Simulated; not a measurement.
# S4WMo2, PBE: a self-consistent calculation at fixed positions

Program: an electronic-structure code (development build), plane waves with its own PAW datasets. The cell is a crystal's, with a point defect. It was generated, and needn't be a real material.

## Input

Lengths are in Å, energies in eV and positions fractional. Keys for the starting density, mixing and convergence are left out.

```yaml
crystal:
  lattice:
    - [-0.001574, 3.277646, 0.018492]
    - [6.048815, -0.002893, -0.012634]
    - [-2.711618, 1.606824, -5.802002]
  atoms:
    - { symbol: S, position: [0.39734, 0.998456, 0.247665] }
    - { symbol: S, position: [0.64591, 0.048686, 0.746662] }
    - { symbol: W, position: [0.019912, 0.98368, 0.984336] }
    - { symbol: S, position: [0.81993, 0.453731, 0.214732] }
    - { symbol: S, position: [0.09381, 0.58483, 0.794365] }
    - { symbol: Mo, position: [0.250182, 0.693398, 0.455891] }
    - { symbol: Mo, position: [0.739239, 0.269522, 0.487982] }
kpoints:
  mp_grid: { grid: [6, 4, 3], shift: [0.0, 0.5, 0.0] }
magnetization:
  spin_polarized: false
scf:
  occupations: { method: fermi_dirac }
  lower_state_search: "off"
hamiltonian:
  pseudopotentials: { kind: paw }
  xc: pbe
basis:
  ecutwfc: 420
```

## Result

- Free energy: -23907.0059 eV per cell, -3415.2866 eV per atom (its zero depends on the PAW datasets)
- Energy extrapolated to zero smearing: -23906.9374 eV per cell
- Valence electrons: 66
- k-points at the start of the run: 36
- Spin: not polarised

Electrons near each atom are the smooth valence density's integral over a sphere (radii in Å: S 1.32, W 1.40, Mo 1.40). The spheres may overlap, only waves up to 11 Å⁻¹ are summed, and the values aren't ionic charges.

| Atom | Electrons |
|---|---|
| S 1 | 5.91 |
| S 2 | 5.62 |
| W 3 | 12.96 |
| S 4 | 5.71 |
| S 5 | 5.59 |
| Mo 6 | 12.79 |
| Mo 7 | 12.80 |

Long-wave Fourier components of the smooth valence density, as its integral over the cell times exp(-iG·r), in electrons:

| h k l | d, Å | Re | Im |
|---|---|---|---|
| 0 0 1 | 5.817 | -9.06 | -3.01 |
| 0 1 0 | 5.487 | 6.37 | 0.22 |
| 0 1 -1 | 5.242 | 14.2 | -0.04 |
| 0 1 1 | 3.349 | 10.7 | 3.82 |
| 0 1 -2 | 3.183 | 7.23 | 0.11 |
| 1 0 0 | 3.164 | 6.70 | 0.56 |
| 1 0 1 | 3.145 | 7.67 | 1.25 |
| 0 2 -1 | 3.020 | 17.3 | 2.84 |
| 0 0 2 | 2.908 | 11.3 | 6.67 |
| 1 -1 1 | 2.881 | 15.7 | -0.72 |
| 1 1 0 | 2.880 | 17.1 | 2.62 |
| 0 2 0 | 2.744 | 1.29 | -3.52 |
| 0 2 -2 | 2.621 | -13.6 | 3.55 |
| 1 -1 0 | 2.620 | -13.1 | -1.73 |

This state isn't known to be the ground state.
